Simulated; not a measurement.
# Sc2Ni3Rh, r2SCAN: a self-consistent calculation at fixed positions

Program: an electronic-structure code (development build), plane waves with its own PAW datasets. The cell is a crystal's, with a point defect. It was generated, and needn't be a real material.

## Input

Lengths are in Å, energies in eV and positions fractional. Keys for the starting density, mixing and convergence are left out.

```yaml
crystal:
  lattice:
    - [0.00222, 3.473904, 3.469899]
    - [3.475051, 0.001415, 3.470704]
    - [3.47645, 3.476107, 1.7e-05]
  atoms:
    - { symbol: Sc, position: [0.994886, 0.989378, 0.004153] }
    - { symbol: Sc, position: [0.252096, 0.237677, 0.259223] }
    - { symbol: Ni, position: [0.634769, 0.612091, 0.636091] }
    - { symbol: Rh, position: [0.126153, 0.618067, 0.608263] }
    - { symbol: Ni, position: [0.642463, 0.630471, 0.117531] }
    - { symbol: Ni, position: [0.615793, 0.138807, 0.634982] }
kpoints:
  mp_grid: { grid: [5, 5, 5], shift: [0.5, 0.5, 0.0] }
magnetization:
  spin_polarized: false
scf:
  occupations: { method: fermi_dirac }
  lower_state_search: "off"
hamiltonian:
  pseudopotentials: { kind: paw }
  xc: r2scan
basis:
  ecutwfc: 500
```

## Result

- Free energy: -28235.6561 eV per cell, -4705.9427 eV per atom (its zero depends on the PAW datasets)
- Energy extrapolated to zero smearing: -28235.5720 eV per cell
- Valence electrons: 93
- k-points at the start of the run: 63
- Spin: not polarised

Electrons near each atom are the smooth valence density's integral over a sphere (radii in Å: Sc 1.40, Ni 1.38, Rh 1.40). The spheres may overlap, only waves up to 11 Å⁻¹ are summed, and the values aren't ionic charges.

| Atom | Electrons |
|---|---|
| Sc 1 | 9.57 |
| Sc 2 | 9.56 |
| Ni 3 | 18.07 |
| Rh 4 | 16.69 |
| Ni 5 | 18.04 |
| Ni 6 | 18.05 |

Long-wave Fourier components of the smooth valence density, as its integral over the cell times exp(-iG·r), in electrons:

| h k l | d, Å | Re | Im |
|---|---|---|---|
| 1 1 1 | 4.012 | -12.4 | -11.3 |
| 0 0 1 | 4.012 | -11.7 | 12.9 |
| 0 1 0 | 4.010 | -13.5 | 11.0 |
| 1 0 0 | 4.008 | -14.3 | 16.8 |
| 0 1 1 | 3.475 | 3.95 | 2.70 |
| 1 0 1 | 3.474 | -2.23 | -1.99 |
| 1 1 0 | 3.470 | -1.84 | -2.19 |
| 1 1 2 | 2.458 | 6.60 | 2.32 |
| 1 2 1 | 2.456 | 6.79 | 2.96 |
| 0 1 -1 | 2.456 | 6.73 | 3.75 |
| 1 -1 0 | 2.455 | 13.7 | -4.61 |
| 1 0 -1 | 2.455 | 13.8 | 5.02 |
| 2 1 1 | 2.455 | 13.6 | -2.24 |
| 1 2 2 | 2.096 | 18.2 | -26.0 |

This state isn't known to be the ground state.
